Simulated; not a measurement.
# Ga2LaKF3Co, a composed functional: a self-consistent calculation at fixed positions

Program: an electronic-structure code (development build), plane waves with its own PAW datasets. The cell is a stack of two films. It was generated, and needn't be a real material.

## Input

Lengths are in Å, energies in eV and positions fractional. Keys for the starting density, mixing and convergence are left out.

```yaml
crystal:
  lattice:
    - [3.903782, 0.103074, -0.054801]
    - [-0.105677, -4.168624, -0.018396]
    - [-0.112449, 0.036818, 8.287541]
  atoms:
    - { symbol: Ga, position: [0.850355, 0.823454, 0.243299] }
    - { symbol: Ga, position: [0.863698, 0.39841, 0.095288] }
    - { symbol: La, position: [0.369244, 0.437026, 0.377235] }
    - { symbol: K, position: [0.396148, 0.48694, 0.847569] }
    - { symbol: F, position: [0.420545, 0.920052, 0.59988] }
    - { symbol: F, position: [0.866497, 0.968511, 0.802968] }
    - { symbol: F, position: [0.913485, 0.484625, 0.598651] }
    - { symbol: Co, position: [0.933877, 0.990471, 0.597285] }
kpoints:
  mp_grid: { grid: [5, 4, 2], shift: [0.5, 0.5, 0.0] }
magnetization:
  spin_polarized: false
scf:
  occupations: { method: fermi_dirac, width: 0.0587 }
  lower_state_search: "off"
hamiltonian:
  pseudopotentials: { kind: paw }
  xc: { exchange: { b88: 0.38, pbe: 0.62 }, correlation: pbe }
basis:
  ecutwfc: 420
```

## Result

- Free energy: -22927.9887 eV per cell, -2865.9986 eV per atom (its zero depends on the PAW datasets)
- Energy extrapolated to zero smearing: -22927.9489 eV per cell
- Valence electrons: 84
- k-points at the start of the run: 20
- Spin: not polarised

Electrons near each atom are the smooth valence density's integral over a sphere (radii in Å: Ga 1.40, La 1.40, K 1.40, F 0.96, Co 1.39). The spheres may overlap, only waves up to 11 Å⁻¹ are summed, and the values aren't ionic charges.

| Atom | Electrons |
|---|---|
| Ga 1 | 12.41 |
| Ga 2 | 12.23 |
| La 3 | 8.31 |
| K 4 | 7.91 |
| F 5 | 6.73 |
| F 6 | 6.76 |
| F 7 | 6.71 |
| Co 8 | 17.33 |

Long-wave Fourier components of the smooth valence density, as its integral over the cell times exp(-iG·r), in electrons:

| h k l | d, Å | Re | Im |
|---|---|---|---|
| 0 0 1 | 8.285 | -13.4 | 4.51 |
| 0 1 0 | 4.164 | 3.79 | 4.77 |
| 0 0 2 | 4.142 | -4.82 | -19.7 |
| 1 0 0 | 3.899 | 20.9 | 18.6 |
| 0 1 -1 | 3.736 | -16.7 | -17.3 |
| 0 1 1 | 3.706 | -13.4 | 6.34 |
| 1 0 -1 | 3.566 | -8.45 | 3.99 |
| 1 0 1 | 3.490 | 1.62 | 3.76 |
| 0 1 -2 | 2.951 | -4.76 | -0.29 |
| 1 -1 0 | 2.923 | 13.5 | 6.07 |
| 0 1 2 | 2.922 | -5.53 | -19.3 |
| 1 0 -2 | 2.880 | -15.4 | 15.0 |
| 1 0 2 | 2.800 | 13.5 | -24.8 |
| 1 1 0 | 2.775 | 6.41 | 7.87 |

This state isn't known to be the ground state.
